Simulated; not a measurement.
# Bi4O6, r2SCAN: a self-consistent calculation at fixed positions

Program: an electronic-structure code (development build), plane waves with its own PAW datasets. The cell is a known structure type with other elements put in, then strained and with its atoms displaced. It was generated, and needn't be a real material.

## Input

Lengths are in Å, energies in eV and positions fractional. Keys for the starting density, mixing and convergence are left out.

```yaml
crystal:
  lattice:
    - [2.860251, 4.988196, -0.001594]
    - [-2.863769, 4.990227, 0.012714]
    - [-0.011439, -3.320481, 5.087004]
  atoms:
    - { symbol: Bi, position: [0.352122, 0.342523, 0.044602] }
    - { symbol: Bi, position: [0.152173, 0.139606, 0.432006] }
    - { symbol: Bi, position: [0.601761, 0.62014, 0.897312] }
    - { symbol: Bi, position: [0.837098, 0.850851, 0.551639] }
    - { symbol: O, position: [0.568624, 0.991388, 0.7511] }
    - { symbol: O, position: [0.274738, 0.521169, 0.720226] }
    - { symbol: O, position: [0.91866, 0.271426, 0.773142] }
    - { symbol: O, position: [0.499359, 0.052546, 0.289765] }
    - { symbol: O, position: [0.760005, 0.458357, 0.267425] }
    - { symbol: O, position: [0.032788, 0.783819, 0.25183] }
kpoints:
  mp_grid: { grid: [4, 4, 4], shift: [0.0, 0.5, 0.0] }
magnetization:
  spin_polarized: false
scf:
  occupations: { method: fermi_dirac }
  lower_state_search: "off"
hamiltonian:
  pseudopotentials: { kind: paw }
  xc: r2scan
basis:
  ecutwfc: 500
```

## Result

- Free energy: -53047.8207 eV per cell, -5304.7821 eV per atom (its zero depends on the PAW datasets)
- Energy extrapolated to zero smearing: -53047.8205 eV per cell
- Valence electrons: 96
- k-points at the start of the run: 32
- Spin: not polarised

Electrons near each atom are the smooth valence density's integral over a sphere (radii in Å: Bi 1.40, O 0.95). The spheres may overlap, only waves up to 11 Å⁻¹ are summed, and the values aren't ionic charges.

| Atom | Electrons |
|---|---|
| Bi 1 | 12.73 |
| Bi 2 | 12.92 |
| Bi 3 | 13.17 |
| Bi 4 | 13.12 |
| O 5 | 5.81 |
| O 6 | 5.89 |
| O 7 | 5.76 |
| O 8 | 5.78 |
| O 9 | 5.74 |
| O 10 | 5.71 |

Long-wave Fourier components of the smooth valence density, as the integral over the cell of the density times exp(-iG·r), in electrons:

| h k l | d, Å | Re | Im |
|---|---|---|---|
| 0 0 1 | 5.091 | -3.35 | 2.65 |
| 1 1 -1 | 4.739 | 4.57 | -2.50 |
| 0 1 0 | 4.731 | -0.09 | -3.36 |
| 1 0 0 | 4.716 | -4.05 | 2.05 |
| 1 1 0 | 4.181 | -11.6 | 2.67 |
| 1 0 -1 | 4.168 | -13.3 | 2.63 |
| 0 1 -1 | 4.153 | -16.7 | 1.55 |
| 0 1 1 | 3.035 | -21.9 | -6.84 |
| 1 1 -2 | 3.029 | -27.9 | 0.94 |
| 1 0 1 | 3.022 | -21.6 | -6.33 |
| 1 2 -1 | 2.877 | 17.7 | 4.21 |
| 2 1 -1 | 2.875 | 16.7 | 4.64 |
| 1 -1 0 | 2.862 | 17.8 | 0.45 |
| 1 1 1 | 2.608 | 3.91 | 0.86 |

This state isn't known to be the ground state.
